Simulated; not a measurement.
# Re2Ga2Si2, LDA: a self-consistent calculation at fixed positions

Program: an electronic-structure code (development build), plane waves with its own PAW datasets. The cell is strained, with displaced atoms. It was generated, and needn't be a real material.

## Input

Lengths are in Å, energies in eV and positions fractional. Keys for the starting density, mixing and convergence are left out.

```yaml
crystal:
  lattice:
    - [3.246477, -0.005019, -0.030176]
    - [-0.005019, 3.260796, 0.002354]
    - [-0.076088, 0.005935, 8.297963]
  atoms:
    - { symbol: Re, position: [0.813563, 0.770109, 0.698795] }
    - { symbol: Re, position: [0.279822, 0.16319, 0.298418] }
    - { symbol: Ga, position: [0.232454, 0.242205, 0.890513] }
    - { symbol: Ga, position: [0.79759, 0.701207, 0.118667] }
    - { symbol: Si, position: [0.657438, 0.704272, 0.434828] }
    - { symbol: Si, position: [0.256082, 0.264361, 0.567253] }
kpoints:
  mp_grid: { grid: [6, 6, 2], shift: [0.5, 0.5, 0.5] }
magnetization:
  spin_polarized: false
scf:
  occupations: { method: methfessel_paxton, width: 0.0138 }
  lower_state_search: "off"
hamiltonian:
  pseudopotentials: { kind: paw }
  xc: lda
basis:
  ecutwfc: 420
```

## Result

- Free energy: -29845.8496 eV per cell, -4974.3083 eV per atom (its zero depends on the PAW datasets)
- Energy extrapolated to zero smearing: -29845.8496 eV per cell
- Valence electrons: 64
- k-points at the start of the run: 36
- Spin: not polarised

Electrons near each atom are the smooth valence density's integral over a sphere (radii in Å: Re 1.40, Ga 1.40, Si 1.40). The spheres may overlap, only waves up to 11 Å⁻¹ are summed, and the values aren't ionic charges.

| Atom | Electrons |
|---|---|
| Re 1 | 14.02 |
| Re 2 | 14.11 |
| Ga 3 | 12.10 |
| Ga 4 | 12.14 |
| Si 5 | 4.59 |
| Si 6 | 4.43 |

Long-wave Fourier components of the smooth valence density, as its integral over the cell times exp(-iG·r), in electrons:

| h k l | d, Å | Re | Im |
|---|---|---|---|
| 0 0 1 | 8.297 | 3.74 | -0.57 |
| 0 0 2 | 4.148 | -11.8 | -0.50 |
| 0 1 0 | 3.261 | 2.97 | 0.77 |
| 1 0 0 | 3.246 | 4.83 | -1.15 |
| 1 0 -1 | 3.042 | 5.53 | -4.14 |
| 0 1 1 | 3.036 | -5.14 | -2.04 |
| 0 1 -1 | 3.033 | -0.83 | -0.17 |
| 1 0 1 | 3.004 | 0.21 | 3.29 |
| 0 0 3 | 2.766 | 2.15 | 1.17 |
| 1 0 -2 | 2.580 | -23.9 | 3.68 |
| 0 1 2 | 2.565 | 18.7 | 2.76 |
| 0 1 -2 | 2.562 | -26.4 | -5.94 |
| 1 0 2 | 2.534 | 21.7 | -4.70 |
| 1 -1 0 | 2.304 | 24.7 | -9.24 |

This state isn't known to be the ground state.
